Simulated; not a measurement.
# P2H2Er, PBE: a self-consistent calculation at fixed positions

Program: an electronic-structure code (development build), plane waves with its own PAW datasets. The cell is a known structure type with other elements put in, then strained and with its atoms displaced. It was generated, and needn't be a real material.

## Input

Lengths are in Å, energies in eV and positions fractional. Keys for the starting density, mixing and convergence are left out.

```yaml
crystal:
  lattice:
    - [2.109262, 3.655053, -0.0002]
    - [-2.107598, 3.654093, 0.000365]
    - [-0.000605, 0.000102, 4.512171]
  atoms:
    - { symbol: P, position: [0.295655, 0.305117, 0.468674] }
    - { symbol: P, position: [0.664293, 0.705275, 0.519308] }
    - { symbol: H, position: [0.376914, 0.292401, 0.132435] }
    - { symbol: H, position: [0.637633, 0.736141, 0.911635] }
    - { symbol: Er, position: [0.034823, 0.989901, 0.992827] }
kpoints:
  mp_grid: { grid: [5, 5, 4], shift: [0.0, 0.0, 0.5] }
magnetization:
  spin_polarized: false
scf:
  occupations: { method: fermi_dirac }
  lower_state_search: "off"
hamiltonian:
  pseudopotentials: { kind: paw }
  xc: pbe
basis:
  ecutwfc: 420
```

## Result

- Free energy: -13629.4096 eV per cell, -2725.8819 eV per atom (its zero depends on the PAW datasets)
- Energy extrapolated to zero smearing: -13629.1584 eV per cell
- Valence electrons: 34
- k-points at the start of the run: 50
- Spin: not polarised

Electrons near each atom are the smooth valence density's integral over a sphere (radii in Å: P 1.39, H 0.66, Er 1.40). The spheres may overlap, only waves up to 11 Å⁻¹ are summed, and the values aren't ionic charges.

| Atom | Electrons |
|---|---|
| P 1 | 4.81 |
| P 2 | 4.67 |
| H 3 | 0.69 |
| H 4 | 0.63 |
| Er 5 | 19.98 |

Long-wave Fourier components of the smooth valence density, as its integral over the cell times exp(-iG·r), in electrons:

| h k l | d, Å | Re | Im |
|---|---|---|---|
| 0 0 1 | 4.512 | 12.7 | 0.38 |
| 1 1 0 | 3.655 | 11.5 | -2.79 |
| 1 0 0 | 3.653 | 12.8 | -3.74 |
| 0 1 0 | 3.652 | 14.5 | 1.15 |
| 1 1 1 | 2.840 | 16.5 | -1.26 |
| 1 1 -1 | 2.840 | 14.5 | -2.74 |
| 1 0 -1 | 2.840 | 15.1 | -3.50 |
| 1 0 1 | 2.839 | 13.4 | -2.08 |
| 0 1 1 | 2.839 | 13.6 | 1.77 |
| 0 1 -1 | 2.838 | 16.1 | 0.24 |
| 0 0 2 | 2.256 | 13.2 | 1.09 |
| 2 1 0 | 2.110 | 11.9 | -3.98 |
| 1 2 0 | 2.109 | 12.5 | -1.13 |
| 1 -1 0 | 2.108 | 12.3 | -2.85 |

This state isn't known to be the ground state.
